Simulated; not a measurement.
# CsTa3O10Ca2, r2SCAN: a self-consistent calculation at fixed positions

Program: an electronic-structure code (development build), plane waves with its own PAW datasets. The cell is strained, with displaced atoms. It was generated, and needn't be a real material.

## Input

Lengths are in Å, energies in eV and positions fractional. Keys for the starting density, mixing and convergence are left out.

```yaml
crystal:
  lattice:
    - [3.83782623, 0.01314866, -0.04383034]
    - [0.01314866, 3.87816151, -0.04081056]
    - [-0.1729427, -0.16102748, 15.19352663]
  atoms:
    - { symbol: Cs, position: [0.49593484, 0.5019108, 0.50048501] }
    - { symbol: Ta, position: [0.01115885, 0.99341539, 0.00085019] }
    - { symbol: Ta, position: [0.00878313, 0.00510066, 0.27754877] }
    - { symbol: Ta, position: [0.00364627, 0.99917609, 0.72208315] }
    - { symbol: O, position: [0.00131066, 0.49827558, 0.25375336] }
    - { symbol: O, position: [0.49536793, 0.99709448, 0.25455642] }
    - { symbol: O, position: [0.99248734, 0.50245492, 0.74476386] }
    - { symbol: O, position: [0.49844022, 0.0025992, 0.74505962] }
    - { symbol: O, position: [0.9959237, 0.00549333, 0.12415713] }
    - { symbol: O, position: [0.00027185, 0.99993522, 0.87469014] }
    - { symbol: O, position: [0.00440416, 0.99749836, 0.39211419] }
    - { symbol: O, position: [0.98496837, 0.00223691, 0.60815036] }
    - { symbol: Ca, position: [0.50294976, 0.49981915, 0.14585716] }
    - { symbol: Ca, position: [0.50226558, 0.49788763, 0.85477441] }
    - { symbol: O, position: [0.00288716, 0.50062427, 0.00119564] }
    - { symbol: O, position: [0.49196633, 0.99896892, 0.99861372] }
kpoints:
  mp_grid: { grid: [5, 5, 2], shift: [0.5, 0.0, 0.0] }
magnetization:
  spin_polarized: false
scf:
  occupations: { method: fermi_dirac, width: 0.0257 }
  lower_state_search: "off"
hamiltonian:
  pseudopotentials: { kind: paw }
  xc: r2scan
basis:
  ecutwfc: 500
```

## Result

- Free energy: -44871.8111 eV per cell, -2804.4882 eV per atom (its zero depends on the PAW datasets)
- Energy extrapolated to zero smearing: -44871.8111 eV per cell
- Valence electrons: 128
- k-points at the start of the run: 26
- Spin: not polarised

Electrons near each atom are the smooth valence density's integral over a sphere (radii in Å: Cs 1.40, Ta 1.40, O 0.95, Ca 1.40). The spheres may overlap, only waves up to 11 Å⁻¹ are summed, and the values aren't ionic charges.

| Atom | Electrons |
|---|---|
| Cs 1 | 6.69 |
| Ta 2 | 12.57 |
| Ta 3 | 12.37 |
| Ta 4 | 12.41 |
| O 5 | 5.87 |
| O 6 | 5.89 |
| O 7 | 5.86 |
| O 8 | 5.88 |
| O 9 | 5.83 |
| O 10 | 5.81 |
| O 11 | 5.81 |
| O 12 | 5.82 |
| Ca 13 | 8.36 |
| Ca 14 | 8.36 |
| O 15 | 5.89 |
| O 16 | 5.92 |

Long-wave Fourier components of the smooth valence density, as its integral over the cell times exp(-iG·r), in electrons:

| h k l | d, Å | Re | Im |
|---|---|---|---|
| 0 0 1 | 15.188 | 21.8 | -0.01 |
| 0 0 2 | 7.594 | -16.1 | -0.32 |
| 0 0 3 | 5.063 | 9.41 | -0.05 |
| 0 1 0 | 3.877 | 27.4 | 0.00 |
| 1 0 0 | 3.837 | 27.2 | -0.99 |
| 0 0 4 | 3.797 | 24.1 | 0.07 |
| 0 1 -1 | 3.776 | 1.02 | 0.09 |
| 1 0 -1 | 3.740 | 1.73 | -0.65 |
| 0 1 1 | 3.738 | 0.56 | 0.27 |
| 1 0 1 | 3.700 | -0.12 | -0.85 |
| 0 1 -2 | 3.483 | -4.89 | 0.47 |
| 1 0 -2 | 3.456 | -5.85 | -0.08 |
| 0 1 2 | 3.424 | -5.07 | 0.71 |
| 1 0 2 | 3.394 | -4.00 | -0.71 |

This state isn't known to be the ground state.
